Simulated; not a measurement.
# In2Hg2O6, a composed functional: a self-consistent calculation at fixed positions

Program: an electronic-structure code (development build), plane waves with its own PAW datasets. The cell is a known structure type with other elements put in, then strained and with its atoms displaced. It was generated, and needn't be a real material.

## Input

Lengths are in Å, energies in eV and positions fractional. Keys for the starting density, mixing and convergence are left out.

```yaml
crystal:
  lattice:
    - [3.649514, 0.113673, 0.031275]
    - [-1.726313, 2.982902, 0.008805]
    - [0.114448, 0.103283, 13.10648]
  atoms:
    - { symbol: In, position: [0.005556, 0.997878, 0.009153] }
    - { symbol: In, position: [0.001273, 0.041175, 0.50713] }
    - { symbol: Hg, position: [0.622764, 0.322259, 0.251456] }
    - { symbol: Hg, position: [0.284615, 0.630538, 0.762757] }
    - { symbol: O, position: [0.652725, 0.312068, 0.078073] }
    - { symbol: O, position: [0.369707, 0.670535, 0.573939] }
    - { symbol: O, position: [0.609105, 0.308417, 0.42321] }
    - { symbol: O, position: [0.339087, 0.655988, 0.919873] }
    - { symbol: O, position: [0.000376, 0.010176, 0.243804] }
    - { symbol: O, position: [0.990655, 0.04821, 0.745278] }
kpoints:
  mp_grid: { grid: [6, 6, 2], shift: [0.5, 0.0, 0.0] }
magnetization:
  spin_polarized: false
scf:
  occupations: { method: gaussian, width: 0.024 }
  lower_state_search: "off"
hamiltonian:
  pseudopotentials: { kind: paw }
  xc: { exchange: r2scan, correlation: pbesol }
basis:
  ecutwfc: 500
```

## Result

- Free energy: -42335.8670 eV per cell, -4233.5867 eV per atom (its zero depends on the PAW datasets)
- Energy extrapolated to zero smearing: -42335.8655 eV per cell
- Valence electrons: 102
- k-points at the start of the run: 36
- Spin: not polarised

Electrons near each atom are the smooth valence density's integral over a sphere (radii in Å: In 1.40, Hg 1.40, O 0.95). The spheres may overlap, only waves up to 11 Å⁻¹ are summed, and the values aren't ionic charges.

| Atom | Electrons |
|---|---|
| In 1 | 11.22 |
| In 2 | 11.28 |
| Hg 3 | 18.78 |
| Hg 4 | 19.07 |
| O 5 | 5.63 |
| O 6 | 5.61 |
| O 7 | 5.58 |
| O 8 | 5.63 |
| O 9 | 5.69 |
| O 10 | 5.79 |

Long-wave Fourier components of the smooth valence density, as its integral over the cell times exp(-iG·r), in electrons:

| h k l | d, Å | Re | Im |
|---|---|---|---|
| 0 0 1 | 13.104 | 1.27 | -0.26 |
| 0 0 2 | 6.552 | -11.5 | 0.31 |
| 0 0 3 | 4.368 | -4.20 | 0.07 |
| 0 0 4 | 3.276 | 44.0 | -6.80 |
| 1 0 0 | 3.215 | 0.86 | -4.28 |
| 1 0 1 | 3.139 | 29.3 | 5.76 |
| 1 0 -1 | 3.106 | -26.2 | -7.56 |
| 1 -1 0 | 3.040 | 5.52 | 2.11 |
| 0 1 0 | 3.035 | 1.62 | -6.21 |
| 0 1 1 | 2.966 | -27.1 | -1.31 |
| 1 -1 1 | 2.966 | -32.4 | -4.34 |
| 1 -1 -1 | 2.958 | 29.3 | 2.07 |
| 0 1 -1 | 2.947 | 25.6 | 6.46 |
| 1 0 2 | 2.912 | 13.6 | -0.62 |

This state isn't known to be the ground state.
